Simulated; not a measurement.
# Ga6La2Pd4, PBE: a self-consistent calculation at fixed positions

Program: an electronic-structure code (development build), plane waves with its own PAW datasets. The cell is a slab in vacuum. It was generated, and needn't be a real material.

## Input

Lengths are in Å, energies in eV and positions fractional. Keys for the starting density, mixing and convergence are left out.

```yaml
crystal:
  lattice:
    - [7.06384, 0.0, 0.0]
    - [-2.222308, -5.043045, 0.0]
    - [0.0, 0.0, 22.71971394]
  atoms:
    - { symbol: Ga, position: [0.105827, 0.783906, 0.46752406] }
    - { symbol: Ga, position: [0.652211, 0.552796, 0.60751424] }
    - { symbol: Ga, position: [0.082467, 0.303682, 0.47091837] }
    - { symbol: Ga, position: [0.665088, 0.104537, 0.62587557] }
    - { symbol: Ga, position: [0.824981, 0.407199, 0.41033078] }
    - { symbol: Ga, position: [0.412849, 0.218695, 0.54410169] }
    - { symbol: La, position: [0.629402, 0.853486, 0.47164873] }
    - { symbol: La, position: [0.129703, 0.554488, 0.61520766] }
    - { symbol: Pd, position: [0.251557, 0.650383, 0.37412443] }
    - { symbol: Pd, position: [0.825269, 0.400057, 0.52715317] }
    - { symbol: Pd, position: [0.443926, 0.24268, 0.42799242] }
    - { symbol: Pd, position: [0.972873, 0.018152, 0.56655063] }
kpoints:
  mp_grid: { grid: [3, 4, 1], shift: [0.0, 0.5, 0.0] }
magnetization:
  spin_polarized: false
scf:
  occupations: { method: fermi_dirac }
  lower_state_search: "off"
hamiltonian:
  pseudopotentials: { kind: paw }
  xc: pbe
efield:
  axis: 3
  dipole_correction: true
  amplitude: -0.094
basis:
  ecutwfc: 420
```

## Result

- Free energy: -63092.0243 eV per cell, -5257.6687 eV per atom (its zero depends on the PAW datasets)
- Energy extrapolated to zero smearing: -63091.9102 eV per cell
- Valence electrons: 172
- k-points at the start of the run: 6
- Spin: not polarised

Electrons near each atom are the smooth valence density's integral over a sphere (radii in Å: Ga 1.40, La 1.40, Pd 1.40). The spheres may overlap, only waves up to 11 Å⁻¹ are summed, and the values aren't ionic charges.

| Atom | Electrons |
|---|---|
| Ga 1 | 12.08 |
| Ga 2 | 12.09 |
| Ga 3 | 12.19 |
| Ga 4 | 11.91 |
| Ga 5 | 12.06 |
| Ga 6 | 12.04 |
| La 7 | 8.19 |
| La 8 | 8.21 |
| Pd 9 | 17.06 |
| Pd 10 | 17.57 |
| Pd 11 | 17.19 |
| Pd 12 | 17.27 |

Long-wave Fourier components of the smooth valence density, as its integral over the cell times exp(-iG·r), in electrons:

| h k l | d, Å | Re | Im |
|---|---|---|---|
| 0 0 1 | 22.720 | -149 | 3.92 |
| 0 0 2 | 11.360 | 91.4 | -4.82 |
| 0 0 3 | 7.573 | -27.0 | 2.05 |
| 1 0 0 | 6.464 | 9.88 | 6.61 |
| 1 0 1 | 6.217 | -32.2 | -5.18 |
| 1 0 -1 | 6.217 | 9.94 | -7.80 |
| 0 0 4 | 5.680 | -18.3 | 2.52 |
| 1 0 2 | 5.618 | 44.6 | 2.14 |
| 1 0 -2 | 5.618 | -16.9 | 9.23 |
| 1 -1 0 | 5.096 | -22.0 | -15.2 |
| 0 1 0 | 5.043 | -17.9 | -25.5 |
| 1 -1 1 | 4.972 | 15.3 | 27.2 |
| 1 -1 -1 | 4.972 | 16.0 | 5.00 |
| 0 1 1 | 4.923 | 20.1 | 35.7 |

This state isn't known to be the ground state.
